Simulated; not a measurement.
# Cl, PBE: a self-consistent calculation at fixed positions

Program: an electronic-structure code (development build), plane waves with its own PAW datasets. The system is an isolated atom, molecule or cluster in a periodic box.

## Input

Lengths are in Å, energies in eV and positions fractional. Keys for the starting density, mixing and convergence are left out.

```yaml
crystal:
  lattice:
    - [9.3448, 0.0, 0.0]
    - [0.0, 9.861875, 0.0]
    - [0.0, 0.0, 9.390516]
  atoms:
    - { symbol: Cl, position: [0.5, 0.5, 0.5], spin: 1.0 }
kpoints:
  mp_grid: { grid: [1, 1, 1], shift: [0.0, 0.0, 0.0] }
magnetization:
  spin_polarized: true
scf:
  occupations: { method: fermi_dirac, width: 0.023 }
hamiltonian:
  pseudopotentials: { kind: paw }
  xc: pbe
basis:
  ecutwfc: 420
```

## Result

- Free energy: -1078.0155 eV per cell, -1078.0155 eV per atom (its zero depends on the PAW datasets)
- Energy extrapolated to zero smearing: -1078.0154 eV per cell
- Valence electrons: 7
- k-points at the start of the run: 1
- Spin: collinear
- Total spin moment of the cell: about 1.0 μB

Electrons near each atom are the smooth valence density's integral over a sphere (radii in Å: Cl 1.28). The spheres may overlap, only waves up to 11 Å⁻¹ are summed, and the values aren't ionic charges. The spin moments are the program's own, from other spheres that don't overlap.

| Atom | Electrons | Spin moment, μB |
|---|---|---|
| Cl 1 | 5.82 | 1.00 |

Long-wave Fourier components of the smooth valence density, as its integral over the cell times exp(-iG·r), in electrons:

| h k l | d, Å | Re | Im |
|---|---|---|---|
| 0 1 0 | 9.862 | -6.58 | 0.00 |
| 0 0 1 | 9.390 | -6.45 | 0.00 |
| 1 0 0 | 9.345 | -6.45 | 0.00 |
| 0 1 1 | 6.801 | 6.07 | 0.00 |
| 0 1 -1 | 6.801 | 6.07 | 0.00 |
| 1 1 0 | 6.783 | 6.07 | 0.00 |
| 1 -1 0 | 6.783 | 6.07 | 0.00 |
| 1 0 1 | 6.624 | 5.95 | 0.00 |
| 1 0 -1 | 6.624 | 5.95 | 0.00 |
| 1 1 1 | 5.499 | -5.60 | 0.00 |
| 1 1 -1 | 5.499 | -5.60 | 0.00 |
| 1 -1 1 | 5.499 | -5.60 | 0.00 |
| 1 -1 -1 | 5.499 | -5.60 | 0.00 |
| 0 2 0 | 4.931 | 5.49 | 0.00 |

This state isn't known to be the ground state.
